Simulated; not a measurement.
# W7, PBE: a self-consistent calculation at fixed positions

Program: an electronic-structure code (development build), plane waves with its own PAW datasets. The cell is a crystal's, with a point defect. It was generated, and needn't be a real material.

## Input

Lengths are in Å, energies in eV and positions fractional. Keys for the starting density, mixing and convergence are left out.

```yaml
crystal:
  lattice:
    - [-1.583322, 1.644905, 4.712474]
    - [3.136868, -3.167088, 3.090817]
    - [1.55421, 4.797768, 1.606769]
  atoms:
    - { symbol: W, position: [0.002588, 0.018723, 0.999624] }
    - { symbol: W, position: [0.493663, 0.009273, 0.516853] }
    - { symbol: W, position: [0.488355, 0.50091, 0.481938] }
    - { symbol: W, position: [0.494372, 0.262793, 0.009377] }
    - { symbol: W, position: [0.991477, 0.252904, 0.519763] }
    - { symbol: W, position: [0.498804, 0.724865, 0.004291] }
    - { symbol: W, position: [0.987872, 0.788719, 0.512382] }
kpoints:
  mp_grid: { grid: [4, 4, 4], shift: [0.0, 0.5, 0.0] }
magnetization:
  spin_polarized: false
scf:
  occupations: { method: fermi_dirac, width: 0.1144 }
  lower_state_search: "off"
hamiltonian:
  pseudopotentials: { kind: paw }
  xc: pbe
basis:
  ecutwfc: 420
```

## Result

- Free energy: -72689.5860 eV per cell, -10384.2266 eV per atom (its zero depends on the PAW datasets)
- Energy extrapolated to zero smearing: -72689.4702 eV per cell
- Valence electrons: 98
- k-points at the start of the run: 32
- Spin: not polarised

Electrons near each atom are the smooth valence density's integral over a sphere (radii in Å: W 1.40). The spheres may overlap, only waves up to 11 Å⁻¹ are summed, and the values aren't ionic charges.

| Atom | Electrons |
|---|---|
| W 1 | 12.48 |
| W 2 | 12.72 |
| W 3 | 12.50 |
| W 4 | 12.76 |
| W 5 | 12.64 |
| W 6 | 12.58 |
| W 7 | 12.71 |

Long-wave Fourier components of the smooth valence density, as its integral over the cell times exp(-iG·r), in electrons:

| h k l | d, Å | Re | Im |
|---|---|---|---|
| 0 1 0 | 5.118 | 10.7 | -2.30 |
| 1 0 1 | 4.511 | -10.5 | 2.29 |
| 0 0 1 | 4.464 | -10.0 | 1.14 |
| 1 0 0 | 4.441 | -10.2 | -0.45 |
| 0 1 -1 | 4.004 | 4.75 | -2.87 |
| 1 1 0 | 3.942 | 13.3 | -0.42 |
| 1 -1 1 | 3.412 | 7.92 | -1.19 |
| 1 1 1 | 3.357 | 8.93 | -3.34 |
| 1 -1 0 | 2.969 | 10.8 | 0.85 |
| 0 1 1 | 2.957 | 3.76 | 1.49 |
| 1 1 -1 | 2.670 | 5.76 | 0.08 |
| 1 0 2 | 2.600 | -5.75 | -1.71 |
| 2 0 1 | 2.586 | -5.72 | -1.99 |
| 0 2 -1 | 2.574 | -6.13 | -3.92 |

This state isn't known to be the ground state.
